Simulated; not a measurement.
# ErFeGe3, PBE: a self-consistent calculation at fixed positions

Program: an electronic-structure code (development build), plane waves with its own PAW datasets. The cell is a known structure type with other elements put in, then strained and with its atoms displaced. It was generated, and needn't be a real material.

## Input

Lengths are in Å, energies in eV and positions fractional. Keys for the starting density, mixing and convergence are left out.

```yaml
crystal:
  lattice:
    - [-0.043294, 4.26754, -0.048204]
    - [4.270951, -0.043294, 0.116284]
    - [1.981023, 2.167175, -4.860614]
  atoms:
    - { symbol: Er, position: [0.989103, 0.006916, 0.982406] }
    - { symbol: Fe, position: [0.636136, 0.64818, 0.68515] }
    - { symbol: Ge, position: [0.432692, 0.463978, 0.153309] }
    - { symbol: Ge, position: [0.724702, 0.237581, 0.490994] }
    - { symbol: Ge, position: [0.248054, 0.731821, 0.515443] }
kpoints:
  mp_grid: { grid: [5, 5, 4], shift: [0.0, 0.0, 0.5] }
magnetization:
  spin_polarized: true
scf:
  occupations: { method: methfessel_paxton, width: 0.0126 }
hamiltonian:
  pseudopotentials: { kind: paw }
  xc: pbe
basis:
  ecutwfc: 420
```

## Result

- Free energy: -29454.3398 eV per cell, -5890.8680 eV per atom (its zero depends on the PAW datasets)
- Energy extrapolated to zero smearing: -29454.3398 eV per cell
- Valence electrons: 80
- k-points at the start of the run: 50
- Spin: collinear
- Total spin moment of the cell: about 2.5 μB

Electrons near each atom are the smooth valence density's integral over a sphere (radii in Å: Er 1.40, Fe 1.40, Ge 1.40). The spheres may overlap, only waves up to 11 Å⁻¹ are summed, and the values aren't ionic charges. The spin moments are the program's own, from other spheres that don't overlap.

| Atom | Electrons | Spin moment, μB |
|---|---|---|
| Er 1 | 19.92 | 2.56 |
| Fe 2 | 16.28 | -0.11 |
| Ge 3 | 13.16 | 0.00 |
| Ge 4 | 13.16 | 0.00 |
| Ge 5 | 13.26 | 0.00 |

Long-wave Fourier components of the smooth valence density, as its integral over the cell times exp(-iG·r), in electrons:

| h k l | d, Å | Re | Im |
|---|---|---|---|
| 0 0 1 | 4.888 | -4.32 | 5.62 |
| 0 1 0 | 3.989 | -2.26 | 7.34 |
| 1 0 1 | 3.942 | 4.64 | -2.95 |
| 1 0 0 | 3.879 | -3.57 | 6.38 |
| 0 1 1 | 3.835 | 0.65 | -2.91 |
| 1 -1 0 | 3.046 | 16.2 | 4.65 |
| 1 1 1 | 2.988 | 15.8 | -1.92 |
| 0 1 -1 | 2.660 | 21.9 | -7.75 |
| 1 -1 1 | 2.650 | 32.1 | 5.56 |
| 1 0 2 | 2.617 | 18.5 | 12.0 |
| 1 1 0 | 2.575 | 35.0 | -1.33 |
| 1 0 -1 | 2.563 | 21.1 | -6.02 |
| 0 1 2 | 2.525 | 26.2 | 9.84 |
| 1 -1 -1 | 2.525 | 30.2 | -1.53 |

This state isn't known to be the ground state. An open f shell has many self-consistent states, and a run often ends in a higher one.
